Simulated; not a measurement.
# NEu, r2SCAN0: a self-consistent calculation at fixed positions

Program: an electronic-structure code (development build), plane waves with its own PAW datasets. The cell is a crystal's, with a point defect. It was generated, and needn't be a real material.

## Input

Lengths are in Å, energies in eV and positions fractional. Keys for the starting density, mixing and convergence are left out.

```yaml
crystal:
  lattice:
    - [-0.004933, 2.680424, 2.577851]
    - [2.652319, 0.018327, 2.554592]
    - [2.682761, 2.687606, -0.012115]
  atoms:
    - { symbol: "N", position: [0.45352, 0.562471, 0.44811] }
    - { symbol: Eu, position: [0.025642, 0.951818, 0.047696], spin: 7.0 }
kpoints:
  mp_grid: { grid: [4, 4, 4], shift: [0, 0, 0] }
magnetization:
  spin_polarized: true
scf:
  occupations: { method: fermi_dirac, width: 0.0444 }
hamiltonian:
  pseudopotentials: { kind: paw }
  xc: r2scan0
basis:
  ecutwfc: 500
```

## Result

- Free energy: -9164.1531 eV per cell, -4582.0765 eV per atom (its zero depends on the PAW datasets)
- Energy extrapolated to zero smearing: -9164.1531 eV per cell
- Valence electrons: 22
- k-points at the start of the run: 36
- Spin: collinear
- Total spin moment of the cell: about 6.0 μB

Electrons near each atom are the smooth valence density's integral over a sphere (radii in Å: N 1.02, Eu 1.40). The spheres may overlap, only waves up to 11 Å⁻¹ are summed, and the values aren't ionic charges. The spin moments are the program's own, from other spheres that don't overlap.

| Atom | Electrons | Spin moment, μB |
|---|---|---|
| N 1 | 4.79 | -0.16 |
| Eu 2 | 14.64 | 5.91 |

Long-wave Fourier components of the smooth valence density, as its integral over the cell times exp(-iG·r), in electrons:

| h k l | d, Å | Re | Im |
|---|---|---|---|
| 0 0 1 | 3.065 | 5.84 | -4.04 |
| 1 0 0 | 3.054 | 6.09 | -2.60 |
| 1 1 1 | 3.046 | 6.02 | -2.33 |
| 0 1 0 | 3.018 | 5.84 | 4.24 |
| 1 0 1 | 2.675 | 10.2 | -1.88 |
| 0 1 1 | 2.670 | 11.7 | -0.19 |
| 1 1 0 | 2.572 | 11.1 | 0.83 |
| 1 1 2 | 1.899 | 6.27 | -1.40 |
| 1 -1 0 | 1.881 | 6.01 | -1.22 |
| 1 0 -1 | 1.865 | 6.79 | 0.64 |
| 2 1 1 | 1.858 | 6.30 | -0.77 |
| 0 1 -1 | 1.850 | 5.43 | 1.76 |
| 1 2 1 | 1.840 | 6.58 | 0.44 |
| 0 1 2 | 1.614 | 2.50 | -1.40 |

This state isn't known to be the ground state.
